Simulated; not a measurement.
# Pr2Lu2Se6, PBE: a self-consistent calculation at fixed positions

Program: an electronic-structure code (development build), plane waves with its own PAW datasets. The cell matches entry 4338939 of the Crystallography Open Database, at 1.026 times its volume per atom.

## Input

Lengths are in Å, energies in eV and positions fractional. Keys for the starting density, mixing and convergence are left out.

```yaml
crystal:
  lattice:
    - [2.01992177, 6.55420536, 0.0]
    - [2.01992177, -6.55420536, 0.0]
    - [0.0, 0.0, -9.95032869]
  atoms:
    - { symbol: Pr, position: [0.74823, 0.25177, 0.75] }
    - { symbol: Pr, position: [0.25177, 0.74823, 0.25] }
    - { symbol: Lu, position: [0.0, 0.0, 0.0] }
    - { symbol: Lu, position: [0.0, 0.0, 0.5] }
    - { symbol: Se, position: [0.35622, 0.64378, 0.93766] }
    - { symbol: Se, position: [0.64378, 0.35622, 0.43766] }
    - { symbol: Se, position: [0.64378, 0.35622, 0.06234] }
    - { symbol: Se, position: [0.35622, 0.64378, 0.56234] }
    - { symbol: Se, position: [0.08646, 0.91354, 0.75] }
    - { symbol: Se, position: [0.91354, 0.08646, 0.25] }
kpoints:
  mp_grid: { grid: [5, 5, 2], shift: [0.5, 0.5, 0.5] }
magnetization:
  spin_polarized: true
scf:
  occupations: { method: methfessel_paxton, width: 0.0712 }
hamiltonian:
  pseudopotentials: { kind: paw }
  xc: pbe
basis:
  ecutwfc: 420
```

## Result

- Free energy: -76166.8833 eV per cell, -7616.6883 eV per atom (its zero depends on the PAW datasets)
- Energy extrapolated to zero smearing: -76166.8840 eV per cell
- Valence electrons: 172
- k-points at the start of the run: 25 (the crystal's symmetry wasn't imposed)
- Spin: collinear
- Total spin moment of the cell: about 4.0 μB

Electrons near each atom are the smooth valence density's integral over a sphere (radii in Å: Pr 1.40, Lu 1.40, Se 1.40). The spheres may overlap, only waves up to 11 Å⁻¹ are summed, and the values aren't ionic charges. The spin moments are the program's own, from other spheres that don't overlap.

| Atom | Electrons | Spin moment, μB |
|---|---|---|
| Pr 1 | 10.33 | 2.03 |
| Pr 2 | 10.33 | 2.03 |
| Lu 3 | 22.82 | 0.00 |
| Lu 4 | 22.82 | 0.00 |
| Se 5 | 15.09 | -0.03 |
| Se 6 | 15.09 | -0.03 |
| Se 7 | 15.09 | -0.03 |
| Se 8 | 15.09 | -0.03 |
| Se 9 | 15.19 | -0.03 |
| Se 10 | 15.19 | -0.03 |

Long-wave Fourier components of the smooth valence density, as its integral over the cell times exp(-iG·r), in electrons:

| h k l | d, Å | Re | Im |
|---|---|---|---|
| 1 -1 0 | 6.554 | 24.2 | 0.00 |
| 1 -1 1 | 5.473 | 4.51 | 0.00 |
| 1 -1 -1 | 5.473 | -4.52 | 0.00 |
| 0 0 2 | 4.975 | 35.5 | 0.00 |
| 1 -1 2 | 3.963 | 34.2 | 0.00 |
| 1 -1 -2 | 3.963 | 34.2 | 0.00 |
| 0 1 0 | 3.861 | 28.9 | 0.00 |
| 1 0 0 | 3.861 | 28.9 | 0.00 |
| 0 1 1 | 3.599 | -13.3 | 0.00 |
| 0 1 -1 | 3.599 | 13.3 | 0.00 |
| 1 0 1 | 3.599 | 13.3 | 0.00 |
| 1 0 -1 | 3.599 | -13.3 | 0.00 |
| 2 -2 0 | 3.277 | -5.69 | 0.00 |
| 2 -2 1 | 3.113 | 25.6 | 0.00 |

This state isn't known to be the ground state. An open f shell has many self-consistent states, and a run often ends in a higher one.
